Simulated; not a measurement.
# Sr2FCdO6, r2SCAN: a self-consistent calculation at fixed positions

Program: an electronic-structure code (development build), plane waves with its own PAW datasets. The cell is a known structure type with other elements put in, at an estimated volume, with no exact symmetry. It was generated, and needn't be a real material.

## Input

Lengths are in Å, energies in eV and positions fractional. Keys for the starting density, mixing and convergence are left out.

```yaml
crystal:
  lattice:
    - [-0.06541602, 5.43442172, -0.0149626]
    - [5.40550846, -0.06578166, -0.02444059]
    - [2.68557902, 2.69436031, -3.89675479]
  atoms:
    - { symbol: Sr, position: [0.241595, 0.746396, 0.505002] }
    - { symbol: Sr, position: [0.756416, 0.255349, 0.488254] }
    - { symbol: F, position: [0.997825, 0.993389, 0.001469] }
    - { symbol: Cd, position: [0.496264, 0.495319, 0.004485] }
    - { symbol: O, position: [0.244178, 0.230499, 0.51815] }
    - { symbol: O, position: [0.748556, 0.760332, 0.490718] }
    - { symbol: O, position: [0.203476, 0.262676, 0.025083] }
    - { symbol: O, position: [0.797021, 0.729412, 0.984384] }
    - { symbol: O, position: [0.271056, 0.784415, 0.994786] }
    - { symbol: O, position: [0.718059, 0.207565, 0.023292] }
kpoints:
  mp_grid: { grid: [4, 4, 5], shift: [0.5, 0.5, 0.0] }
magnetization:
  spin_polarized: false
scf:
  occupations: { method: methfessel_paxton, width: 0.0301 }
  lower_state_search: "off"
hamiltonian:
  pseudopotentials: { kind: paw }
  xc: r2scan
basis:
  ecutwfc: 500
```

## Result

- Free energy: -19587.4114 eV per cell, -1958.7411 eV per atom (its zero depends on the PAW datasets)
- Energy extrapolated to zero smearing: -19587.4114 eV per cell
- Valence electrons: 83
- k-points at the start of the run: 40
- Spin: not polarised

Electrons near each atom are the smooth valence density's integral over a sphere (radii in Å: Sr 1.40, F 0.96, Cd 1.40, O 0.95). The spheres may overlap, only waves up to 11 Å⁻¹ are summed, and the values aren't ionic charges.

| Atom | Electrons |
|---|---|
| Sr 1 | 8.09 |
| Sr 2 | 8.08 |
| F 3 | 6.48 |
| Cd 4 | 19.87 |
| O 5 | 5.54 |
| O 6 | 5.54 |
| O 7 | 5.57 |
| O 8 | 5.56 |
| O 9 | 5.54 |
| O 10 | 5.55 |

Long-wave Fourier components of the smooth valence density, as its integral over the cell times exp(-iG·r), in electrons:

| h k l | d, Å | Re | Im |
|---|---|---|---|
| 1 0 1 | 4.461 | -8.37 | 0.05 |
| 0 1 1 | 4.452 | -11.4 | 0.12 |
| 1 0 0 | 4.438 | -8.06 | -0.36 |
| 0 1 0 | 4.416 | -8.06 | -0.17 |
| 1 -1 0 | 3.879 | 18.3 | -0.79 |
| 0 0 1 | 3.877 | 19.0 | -1.33 |
| 1 1 1 | 3.786 | 18.5 | 0.70 |
| 1 -1 -1 | 2.745 | 16.1 | -0.59 |
| 1 -1 1 | 2.739 | 17.1 | -0.10 |
| 1 1 2 | 2.722 | 16.9 | 0.38 |
| 2 0 1 | 2.717 | 18.2 | 0.89 |
| 0 2 1 | 2.702 | 18.1 | 0.94 |
| 1 1 0 | 2.695 | 16.4 | 0.76 |
| 0 1 2 | 2.340 | -8.62 | 0.46 |

This state isn't known to be the ground state.
